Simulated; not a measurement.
# BeTe, r2SCAN: a self-consistent calculation at fixed positions

Program: an electronic-structure code (development build), plane waves with its own PAW datasets. The cell matches entry 9008838 of the Crystallography Open Database, at 0.979 times its volume per atom.

## Input

Lengths are in Å, energies in eV and positions fractional. Keys for the starting density, mixing and convergence are left out.

```yaml
crystal:
  lattice:
    - [0.0, 2.750595, 2.750595]
    - [2.750595, 0.0, 2.750595]
    - [2.750595, 2.750595, 0.0]
  atoms:
    - { symbol: Be, position: [0.0, 0.0, 0.0] }
    - { symbol: Te, position: [0.25, 0.25, 0.25] }
kpoints:
  mp_grid: { grid: [6, 6, 6], shift: [0.0, 0.0, 0.0] }
magnetization:
  spin_polarized: false
scf:
  occupations: { method: cold, width: 0.0163 }
  lower_state_search: "off"
hamiltonian:
  pseudopotentials: { kind: paw }
  xc: r2scan
basis:
  ecutwfc: 500
```

## Result

- Free energy: -7089.0212 eV per cell, -3544.5106 eV per atom (its zero depends on the PAW datasets)
- Energy extrapolated to zero smearing: -7089.0212 eV per cell
- Valence electrons: 18
- k-points at the start of the run: 16
- Spin: not polarised

Electrons near each atom are the smooth valence density's integral over a sphere (radii in Å: Be 1.31, Te 1.40). The spheres may overlap, only waves up to 11 Å⁻¹ are summed, and the values aren't ionic charges.

| Atom | Electrons |
|---|---|
| Be 1 | 2.08 |
| Te 2 | 14.38 |

Long-wave Fourier components of the smooth valence density, as its integral over the cell times exp(-iG·r), in electrons:

| h k l | d, Å | Re | Im |
|---|---|---|---|
| 0 0 1 | 3.176 | 0.66 | -9.90 |
| 0 1 0 | 3.176 | 0.66 | -9.90 |
| 1 0 0 | 3.176 | 0.66 | -9.90 |
| 1 1 1 | 3.176 | 0.66 | 9.90 |
| 0 1 1 | 2.751 | -8.28 | 0.00 |
| 1 0 1 | 2.751 | -8.28 | 0.00 |
| 1 1 0 | 2.751 | -8.28 | 0.00 |
| 0 1 -1 | 1.945 | 5.75 | 0.00 |
| 1 0 -1 | 1.945 | 5.75 | 0.00 |
| 1 1 2 | 1.945 | 5.75 | 0.00 |
| 1 2 1 | 1.945 | 5.75 | 0.00 |
| 1 -1 0 | 1.945 | 5.75 | 0.00 |
| 2 1 1 | 1.945 | 5.75 | 0.00 |
| 0 1 2 | 1.659 | -0.11 | 4.47 |

This state isn't known to be the ground state.
